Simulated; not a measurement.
# Ca2Lu2Se6, r2SCAN: a self-consistent calculation at fixed positions

Program: an electronic-structure code (development build), plane waves with its own PAW datasets. The cell is a known structure type with other elements put in, at an estimated volume. It was generated, and needn't be a real material.

## Input

Lengths are in Å, energies in eV and positions fractional. Keys for the starting density, mixing and convergence are left out.

```yaml
crystal:
  lattice:
    - [4.008551, 0.0, 0.0]
    - [2.004276, -6.523454, 0.0]
    - [0.0, 0.0, -9.89273]
  atoms:
    - { symbol: Ca, position: [0.74841, 0.50318, 0.75] }
    - { symbol: Ca, position: [0.25159, 0.49682, 0.25] }
    - { symbol: Lu, position: [0.0, 0.0, 0.0] }
    - { symbol: Lu, position: [0.0, 0.0, 0.5] }
    - { symbol: Se, position: [0.35586, 0.28828, 0.93729] }
    - { symbol: Se, position: [0.64414, 0.71172, 0.43729] }
    - { symbol: Se, position: [0.64414, 0.71172, 0.06271] }
    - { symbol: Se, position: [0.35586, 0.28828, 0.56271] }
    - { symbol: Se, position: [0.08739, 0.82522, 0.75] }
    - { symbol: Se, position: [0.91261, 0.17478, 0.25] }
kpoints:
  mp_grid: { grid: [5, 3, 2], shift: [0.5, 0.0, 0.5] }
magnetization:
  spin_polarized: false
scf:
  occupations: { method: fermi_dirac }
  lower_state_search: "off"
hamiltonian:
  pseudopotentials: { kind: paw }
  xc: r2scan
basis:
  ecutwfc: 500
```

## Result

- Free energy: -66017.3906 eV per cell, -6601.7391 eV per atom (its zero depends on the PAW datasets)
- Energy extrapolated to zero smearing: -66017.2689 eV per cell
- Valence electrons: 166
- k-points at the start of the run: 8
- Spin: not polarised

Electrons near each atom are the smooth valence density's integral over a sphere (radii in Å: Ca 1.40, Lu 1.40, Se 1.40). The spheres may overlap, only waves up to 11 Å⁻¹ are summed, and the values aren't ionic charges.

| Atom | Electrons |
|---|---|
| Ca 1 | 8.35 |
| Ca 2 | 8.35 |
| Lu 3 | 22.82 |
| Lu 4 | 22.82 |
| Se 5 | 15.04 |
| Se 6 | 15.04 |
| Se 7 | 15.04 |
| Se 8 | 15.04 |
| Se 9 | 15.14 |
| Se 10 | 15.14 |

Long-wave Fourier components of the smooth valence density, as its integral over the cell times exp(-iG·r), in electrons:

| h k l | d, Å | Re | Im |
|---|---|---|---|
| 0 1 0 | 6.524 | 27.7 | 0.00 |
| 0 1 1 | 5.446 | -4.48 | 0.00 |
| 0 1 -1 | 5.446 | 4.48 | 0.00 |
| 0 0 2 | 4.946 | 38.2 | 0.00 |
| 0 1 2 | 3.941 | 32.5 | 0.00 |
| 0 1 -2 | 3.941 | 32.5 | 0.00 |
| 1 0 0 | 3.832 | 28.9 | 0.00 |
| 1 1 0 | 3.832 | 28.9 | 0.00 |
| 1 0 1 | 3.573 | 14.7 | 0.00 |
| 1 0 -1 | 3.573 | -14.7 | 0.00 |
| 1 1 1 | 3.573 | -14.7 | 0.00 |
| 1 1 -1 | 3.573 | 14.7 | 0.00 |
| 0 2 0 | 3.262 | -6.53 | 0.00 |
| 0 2 1 | 3.098 | -25.6 | 0.00 |

This state isn't known to be the ground state.
